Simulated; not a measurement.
# P2LiSc, a composed functional: a self-consistent calculation at fixed positions

Program: an electronic-structure code (development build), plane waves with its own PAW datasets. The cell is a known structure type with other elements put in, at an estimated volume. It was generated, and needn't be a real material.

## Input

Lengths are in Å, energies in eV and positions fractional. Keys for the starting density, mixing and convergence are left out.

```yaml
crystal:
  lattice:
    - [3.475981, 0.0, 0.0]
    - [-1.737991, 3.010288, 0.0]
    - [0.0, -2.006855, 5.76379]
  atoms:
    - { symbol: P, position: [0.2416, 0.4832, 0.7248] }
    - { symbol: P, position: [0.7584, 0.5168, 0.2752] }
    - { symbol: Li, position: [0.0, 0.0, 0.0] }
    - { symbol: Sc, position: [0.5, 0.0, 0.5] }
kpoints:
  mp_grid: { grid: [6, 6, 3], shift: [0.0, 0.5, 0.5] }
magnetization:
  spin_polarized: false
scf:
  occupations: { method: fermi_dirac, width: 0.0149 }
  lower_state_search: "off"
hamiltonian:
  pseudopotentials: { kind: paw }
  xc: { exchange: r2scan, correlation: pbe }
basis:
  ecutwfc: 500
```

## Result

- Free energy: -3865.6267 eV per cell, -966.4067 eV per atom (its zero depends on the PAW datasets)
- Energy extrapolated to zero smearing: -3865.6260 eV per cell
- Valence electrons: 24
- k-points at the start of the run: 33
- Spin: not polarised

Electrons near each atom are the smooth valence density's integral over a sphere (radii in Å: P 1.39, Li 1.40, Sc 1.40). The spheres may overlap, only waves up to 11 Å⁻¹ are summed, and the values aren't ionic charges.

| Atom | Electrons |
|---|---|
| P 1 | 4.73 |
| P 2 | 4.73 |
| Li 3 | 2.93 |
| Sc 4 | 10.33 |

Long-wave Fourier components of the smooth valence density, as its integral over the cell times exp(-iG·r), in electrons:

| h k l | d, Å | Re | Im |
|---|---|---|---|
| 0 0 1 | 5.764 | -7.93 | 0.00 |
| 1 0 0 | 2.966 | -4.26 | 0.00 |
| 1 -1 0 | 2.966 | -4.26 | 0.00 |
| 0 1 -1 | 2.966 | -4.26 | 0.00 |
| 0 0 2 | 2.882 | 4.86 | 0.00 |
| 1 0 -1 | 2.843 | 4.70 | 0.00 |
| 1 -1 1 | 2.843 | 4.70 | 0.00 |
| 0 1 0 | 2.843 | 4.73 | 0.00 |
| 0 1 -2 | 2.470 | 8.93 | 0.00 |
| 1 0 1 | 2.470 | 8.94 | 0.00 |
| 1 -1 -1 | 2.470 | 8.94 | 0.00 |
| 1 0 -2 | 2.271 | -2.73 | 0.00 |
| 0 1 1 | 2.271 | -2.75 | 0.00 |
| 1 -1 2 | 2.271 | -2.73 | 0.00 |

This state isn't known to be the ground state.
